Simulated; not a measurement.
# Ta4Ni2Te10, r2SCAN +U: a self-consistent calculation at fixed positions

Program: an electronic-structure code (development build), plane waves with its own PAW datasets. The cell is a known structure type with other elements put in, then strained and with its atoms displaced. It was generated, and needn't be a real material.

## Input

Lengths are in Å, energies in eV and positions fractional. Keys for the starting density, mixing and convergence are left out.

```yaml
crystal:
  lattice:
    - [3.694678, -0.026446, -0.08136]
    - [-0.045005, 6.380364, -0.061111]
    - [-0.521429, -0.160959, 16.161978]
  atoms:
    - { symbol: Ta, position: [0.762677, 0.52043, 0.888617] }
    - { symbol: Ta, position: [0.740964, 0.514802, 0.614892] }
    - { symbol: Ta, position: [0.221441, 0.477715, 0.117419] }
    - { symbol: Ta, position: [0.257262, 0.470379, 0.385773] }
    - { symbol: Ni, position: [0.254466, 0.534843, 0.745532] }
    - { symbol: Ni, position: [0.738929, 0.47005, 0.248147] }
    - { symbol: Te, position: [0.253515, 0.257719, 0.967445] }
    - { symbol: Te, position: [0.250362, 0.26004, 0.538967] }
    - { symbol: Te, position: [0.749724, 0.745943, 0.035104] }
    - { symbol: Te, position: [0.733329, 0.756041, 0.460972] }
    - { symbol: Te, position: [0.254713, 0.813928, 0.85175] }
    - { symbol: Te, position: [0.263338, 0.828447, 0.648161] }
    - { symbol: Te, position: [0.738444, 0.176194, 0.144778] }
    - { symbol: Te, position: [0.767619, 0.182327, 0.3514] }
    - { symbol: Te, position: [0.757429, 0.261209, 0.748864] }
    - { symbol: Te, position: [0.256119, 0.742972, 0.250384] }
kpoints:
  mp_grid: { grid: [5, 3, 2], shift: [0.0, 0.5, 0.0] }
magnetization:
  spin_polarized: false
scf:
  occupations: { method: fermi_dirac, width: 0.0436 }
  lower_state_search: "off"
hamiltonian:
  pseudopotentials: { kind: paw }
  xc: r2scan
  hubbard:
    projectors: all-electron-ortho-atomic
    sites: [{ species: Ni, l: d, u_eff: 5.94 }]
basis:
  ecutwfc: 500
```

## Result

- Free energy: -121415.7016 eV per cell, -7588.4814 eV per atom (its zero depends on the PAW datasets)
- Energy extrapolated to zero smearing: -121415.6914 eV per cell
- Valence electrons: 248
- k-points at the start of the run: 16
- Spin: not polarised

Electrons near each atom are the smooth valence density's integral over a sphere (radii in Å: Ta 1.40, Ni 1.38, Te 1.40). The spheres may overlap, only waves up to 11 Å⁻¹ are summed, and the values aren't ionic charges.

| Atom | Electrons |
|---|---|
| Ta 1 | 11.18 |
| Ta 2 | 11.18 |
| Ta 3 | 11.19 |
| Ta 4 | 11.17 |
| Ni 5 | 18.13 |
| Ni 6 | 18.11 |
| Te 7 | 14.25 |
| Te 8 | 14.30 |
| Te 9 | 14.24 |
| Te 10 | 14.19 |
| Te 11 | 14.28 |
| Te 12 | 14.23 |
| Te 13 | 14.28 |
| Te 14 | 14.31 |
| Te 15 | 14.27 |
| Te 16 | 14.27 |

Eigenvalues of the Hubbard occupation matrices (for one spin):

- Ni 5 3d: 0.85 0.90 0.92 0.93 0.96
- Ni 6 3d: 0.85 0.90 0.92 0.92 0.96

Long-wave Fourier components of the smooth valence density, as its integral over the cell times exp(-iG·r), in electrons:

| h k l | d, Å | Re | Im |
|---|---|---|---|
| 0 0 1 | 16.144 | 0.10 | -0.39 |
| 0 0 2 | 8.072 | -21.4 | -2.25 |
| 0 1 0 | 6.379 | -55.3 | -0.62 |
| 0 1 -1 | 5.974 | 9.63 | 1.13 |
| 0 1 1 | 5.892 | -11.0 | 0.42 |
| 0 0 3 | 5.381 | 3.22 | -0.58 |
| 0 1 -2 | 5.054 | 22.7 | -1.61 |
| 0 1 2 | 4.957 | 18.8 | -0.61 |
| 0 1 -3 | 4.154 | 5.84 | 0.33 |
| 0 1 3 | 4.073 | -7.01 | -2.90 |
| 0 0 4 | 4.036 | 9.58 | 2.63 |
| 1 0 0 | 3.690 | -2.36 | -0.05 |
| 1 0 -1 | 3.640 | -29.4 | 1.26 |
| 1 0 1 | 3.555 | 33.7 | 0.90 |

This state isn't known to be the ground state.
